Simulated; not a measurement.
# Mn, PBE: a self-consistent calculation at fixed positions

Program: an electronic-structure code (development build), plane waves with its own PAW datasets. The system is an isolated atom, molecule or cluster in a periodic box.

## Input

Lengths are in Å, energies in eV and positions fractional. Keys for the starting density, mixing and convergence are left out.

```yaml
crystal:
  lattice:
    - [7.974033, 0.0, 0.0]
    - [0.0, 7.974033, 0.0]
    - [0.0, 0.0, 7.974033]
  atoms:
    - { symbol: Mn, position: [0.5, 0.5, 0.5], spin: 5.0 }
kpoints:
  mp_grid: { grid: [1, 1, 1], shift: [0.0, 0.0, 0.0] }
magnetization:
  spin_polarized: true
scf:
  occupations: { method: fermi_dirac }
hamiltonian:
  pseudopotentials: { kind: paw }
  xc: pbe
basis:
  ecutwfc: 420
```

## Result

- Free energy: -3895.0426 eV per cell, -3895.0426 eV per atom (its zero depends on the PAW datasets)
- Energy extrapolated to zero smearing: -3895.0190 eV per cell
- Valence electrons: 15
- k-points at the start of the run: 1
- Spin: collinear
- Total spin moment of the cell: about 5.0 μB

Electrons near each atom are the smooth valence density's integral over a sphere (radii in Å: Mn 1.40). The spheres may overlap, only waves up to 11 Å⁻¹ are summed, and the values aren't ionic charges. The spin moments are the program's own, from other spheres that don't overlap.

| Atom | Electrons | Spin moment, μB |
|---|---|---|
| Mn 1 | 13.53 | 5.01 |

Long-wave Fourier components of the smooth valence density, as its integral over the cell times exp(-iG·r), in electrons:

| h k l | d, Å | Re | Im |
|---|---|---|---|
| 0 0 1 | 7.974 | -13.9 | 0.00 |
| 0 1 0 | 7.974 | -13.9 | 0.00 |
| 1 0 0 | 7.974 | -13.9 | 0.00 |
| 0 1 1 | 5.638 | 13.1 | 0.00 |
| 0 1 -1 | 5.638 | 13.1 | 0.00 |
| 1 0 1 | 5.638 | 13.1 | 0.00 |
| 1 0 -1 | 5.638 | 13.1 | 0.00 |
| 1 1 0 | 5.638 | 13.1 | 0.00 |
| 1 -1 0 | 5.638 | 13.1 | 0.00 |
| 1 1 1 | 4.604 | -12.4 | 0.00 |
| 1 1 -1 | 4.604 | -12.4 | 0.00 |
| 1 -1 1 | 4.604 | -12.4 | 0.00 |
| 1 -1 -1 | 4.604 | -12.4 | 0.00 |
| 0 0 2 | 3.987 | 11.8 | 0.00 |

This state isn't known to be the ground state.
